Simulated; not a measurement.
# Ta2I4O2, r2SCAN: a self-consistent calculation at fixed positions

Program: an electronic-structure code (development build), plane waves with its own PAW datasets. The cell matches entry 2004011 of the Crystallography Open Database, at 1.028 times its volume per atom.

## Input

Lengths are in Å, energies in eV and positions fractional. Keys for the starting density, mixing and convergence are left out.

```yaml
crystal:
  lattice:
    - [7.72347376, 1.94931293, 0.0]
    - [7.72347376, -1.94931293, 0.0]
    - [1.99369074, 0.0, -7.26775601]
  atoms:
    - { symbol: Ta, position: [0.00031, 0.00031, 0.7074] }
    - { symbol: Ta, position: [0.99969, 0.99969, 0.2926] }
    - { symbol: I, position: [0.12782, 0.12782, 0.9322] }
    - { symbol: I, position: [0.87218, 0.87218, 0.0678] }
    - { symbol: I, position: [0.15473, 0.15473, 0.4143] }
    - { symbol: I, position: [0.84527, 0.84527, 0.5857] }
    - { symbol: O, position: [0.4977, 0.4977, 0.707] }
    - { symbol: O, position: [0.5023, 0.5023, 0.293] }
kpoints:
  mp_grid: { grid: [5, 5, 3], shift: [0.5, 0.5, 0.0] }
magnetization:
  spin_polarized: false
scf:
  occupations: { method: fermi_dirac, width: 0.078 }
  lower_state_search: "off"
hamiltonian:
  pseudopotentials: { kind: paw }
  xc: r2scan
basis:
  ecutwfc: 500
```

## Result

- Free energy: -51144.3728 eV per cell, -6393.0466 eV per atom (its zero depends on the PAW datasets)
- Energy extrapolated to zero smearing: -51144.3727 eV per cell
- Valence electrons: 106
- k-points at the start of the run: 24
- Spin: not polarised

Electrons near each atom are the smooth valence density's integral over a sphere (radii in Å: Ta 1.40, I 1.40, O 0.95). The spheres may overlap, only waves up to 11 Å⁻¹ are summed, and the values aren't ionic charges.

| Atom | Electrons |
|---|---|
| Ta 1 | 11.33 |
| Ta 2 | 11.33 |
| I 3 | 15.14 |
| I 4 | 15.14 |
| I 5 | 15.16 |
| I 6 | 15.16 |
| O 7 | 5.78 |
| O 8 | 5.78 |

Long-wave Fourier components of the smooth valence density, as the integral over the cell of the density times exp(-iG·r), in electrons:

| h k l | d, Å | Re | Im |
|---|---|---|---|
| 1 1 0 | 7.448 | 21.8 | 0.00 |
| 0 0 1 | 7.268 | -7.37 | 0.00 |
| 1 1 1 | 6.065 | -2.53 | 0.00 |
| 1 1 -1 | 4.626 | 1.55 | 0.00 |
| 1 0 0 | 3.772 | 36.1 | 0.00 |
| 0 1 0 | 3.772 | 36.1 | 0.00 |
| 2 2 1 | 3.740 | -6.43 | 0.00 |
| 2 2 0 | 3.724 | -15.3 | 0.00 |
| 1 1 2 | 3.671 | 10.7 | 0.00 |
| 0 0 2 | 3.634 | 4.82 | 0.00 |
| 1 0 1 | 3.443 | -0.75 | 0.00 |
| 0 1 1 | 3.443 | -0.75 | 0.00 |
| 1 0 -1 | 3.260 | 4.43 | 0.00 |
| 0 1 -1 | 3.260 | 4.43 | 0.00 |

This state isn't known to be the ground state.
